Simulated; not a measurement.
# Sn4Ti4Pt4, a composed functional: a self-consistent calculation at fixed positions

Program: an electronic-structure code (development build), plane waves with its own PAW datasets. The cell is strained, with displaced atoms. It was generated, and needn't be a real material.

## Input

Lengths are in Å, energies in eV and positions fractional. Keys for the starting density, mixing and convergence are left out.

```yaml
crystal:
  lattice:
    - [-3.172129, -0.000542, 3.130302]
    - [3.172783, -6.297706, 3.132039]
    - [3.174572, 6.298412, 3.131662]
  atoms:
    - { symbol: Sn, position: [0.985517, 0.243328, 0.741099] }
    - { symbol: Sn, position: [0.010036, 0.75224, 0.261812] }
    - { symbol: Sn, position: [0.492805, 0.236022, 0.242407] }
    - { symbol: Sn, position: [0.491937, 0.745724, 0.750478] }
    - { symbol: Ti, position: [0.99662, 0.006767, 1.4e-05] }
    - { symbol: Ti, position: [0.986374, 0.498273, 0.493043] }
    - { symbol: Ti, position: [0.482866, 0.007781, 0.499636] }
    - { symbol: Ti, position: [0.502917, 0.507346, 0.996908] }
    - { symbol: Pt, position: [0.986217, 0.121215, 0.379959] }
    - { symbol: Pt, position: [0.991934, 0.618097, 0.881553] }
    - { symbol: Pt, position: [0.514189, 0.133655, 0.873818] }
    - { symbol: Pt, position: [0.500367, 0.610701, 0.355208] }
kpoints:
  mp_grid: { grid: [4, 3, 3], shift: [0.0, 0.5, 0.5] }
magnetization:
  spin_polarized: false
scf:
  occupations: { method: fermi_dirac, width: 0.0124 }
  lower_state_search: "off"
hamiltonian:
  pseudopotentials: { kind: paw }
  xc: { exchange: r2scan, correlation: pbesol }
basis:
  ecutwfc: 500
```

## Result

- Free energy: -84434.0994 eV per cell, -7036.1749 eV per atom (its zero depends on the PAW datasets)
- Energy extrapolated to zero smearing: -84434.0994 eV per cell
- Valence electrons: 176
- k-points at the start of the run: 19
- Spin: not polarised

Electrons near each atom are the smooth valence density's integral over a sphere (radii in Å: Sn 1.40, Ti 1.40, Pt 1.40). The spheres may overlap, only waves up to 11 Å⁻¹ are summed, and the values aren't ionic charges.

| Atom | Electrons |
|---|---|
| Sn 1 | 12.43 |
| Sn 2 | 12.41 |
| Sn 3 | 12.39 |
| Sn 4 | 12.31 |
| Ti 5 | 10.64 |
| Ti 6 | 10.64 |
| Ti 7 | 10.71 |
| Ti 8 | 10.77 |
| Pt 9 | 17.27 |
| Pt 10 | 17.19 |
| Pt 11 | 17.23 |
| Pt 12 | 17.21 |

Long-wave Fourier components of the smooth valence density, as the integral over the cell of the density times exp(-iG·r), in electrons:

| h k l | d, Å | Re | Im |
|---|---|---|---|
| 0 0 1 | 7.278 | 0.59 | -1.64 |
| 0 1 0 | 7.277 | -0.44 | -2.49 |
| 0 1 -1 | 6.298 | -3.77 | 0.67 |
| 0 1 1 | 4.458 | -0.36 | 1.65 |
| 1 0 0 | 4.456 | -0.04 | 2.72 |
| 1 0 -1 | 3.819 | -0.86 | 0.53 |
| 1 -1 0 | 3.818 | -1.53 | -1.25 |
| 0 1 -2 | 3.799 | 2.73 | 0.02 |
| 0 2 -1 | 3.798 | -0.22 | 0.68 |
| 1 1 0 | 3.782 | 3.84 | 0.19 |
| 1 0 1 | 3.782 | -4.64 | 1.40 |
| 0 0 2 | 3.639 | -6.09 | 51.0 |
| 0 2 0 | 3.639 | -2.04 | -55.3 |
| 1 1 -1 | 3.638 | -5.86 | 48.2 |

This state isn't known to be the ground state.
